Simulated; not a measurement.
# RbPd2Al3, PBE: a self-consistent calculation at fixed positions

Program: an electronic-structure code (development build), plane waves with its own PAW datasets. The cell is a known structure type with other elements put in, then strained and with its atoms displaced. It was generated, and needn't be a real material.

## Input

Lengths are in Å, energies in eV and positions fractional. Keys for the starting density, mixing and convergence are left out.

```yaml
crystal:
  lattice:
    - [5.690806, -0.012044, 0.122445]
    - [-2.855834, 5.017875, -0.189767]
    - [0.095235, -0.115446, 4.467026]
  atoms:
    - { symbol: Rb, position: [0.98788, 0.985857, 0.00657] }
    - { symbol: Pd, position: [0.327524, 0.674824, 0.009457] }
    - { symbol: Pd, position: [0.67684, 0.318975, 0.006546] }
    - { symbol: Al, position: [0.48539, 0.991838, 0.521237] }
    - { symbol: Al, position: [0.481735, 0.490162, 0.480371] }
    - { symbol: Al, position: [0.99151, 0.476471, 0.491543] }
kpoints:
  mp_grid: { grid: [4, 4, 4], shift: [0.0, 0.0, 0.5] }
magnetization:
  spin_polarized: false
scf:
  occupations: { method: fermi_dirac }
  lower_state_search: "off"
hamiltonian:
  pseudopotentials: { kind: paw }
  xc: pbe
basis:
  ecutwfc: 420
```

## Result

- Free energy: -18826.9409 eV per cell, -3137.8235 eV per atom (its zero depends on the PAW datasets)
- Energy extrapolated to zero smearing: -18826.8965 eV per cell
- Valence electrons: 54
- k-points at the start of the run: 32
- Spin: not polarised

Electrons near each atom are the smooth valence density's integral over a sphere (radii in Å: Rb 1.40, Pd 1.40, Al 1.40). The spheres may overlap, only waves up to 11 Å⁻¹ are summed, and the values aren't ionic charges.

| Atom | Electrons |
|---|---|
| Rb 1 | 7.55 |
| Pd 2 | 17.22 |
| Pd 3 | 17.23 |
| Al 4 | 1.99 |
| Al 5 | 1.95 |
| Al 6 | 2.00 |

Long-wave Fourier components of the smooth valence density, as its integral over the cell times exp(-iG·r), in electrons:

| h k l | d, Å | Re | Im |
|---|---|---|---|
| 0 1 0 | 5.007 | -8.51 | 0.05 |
| 1 -1 0 | 4.950 | -13.4 | 0.71 |
| 1 0 0 | 4.940 | -9.02 | 0.43 |
| 0 0 1 | 4.460 | 31.3 | -1.80 |
| 1 -1 1 | 3.421 | -9.49 | 0.75 |
| 0 1 -1 | 3.418 | -5.76 | -0.29 |
| 1 0 1 | 3.330 | -6.21 | 0.99 |
| 1 0 -1 | 3.291 | -5.83 | 0.29 |
| 0 1 1 | 3.248 | -5.32 | 0.88 |
| 1 -1 -1 | 3.215 | -9.70 | -0.09 |
| 1 -2 0 | 2.882 | 25.6 | -1.66 |
| 1 1 0 | 2.876 | 26.0 | 0.72 |
| 2 -1 0 | 2.843 | 25.5 | -0.80 |
| 0 2 0 | 2.503 | -8.68 | 0.17 |

This state isn't known to be the ground state.
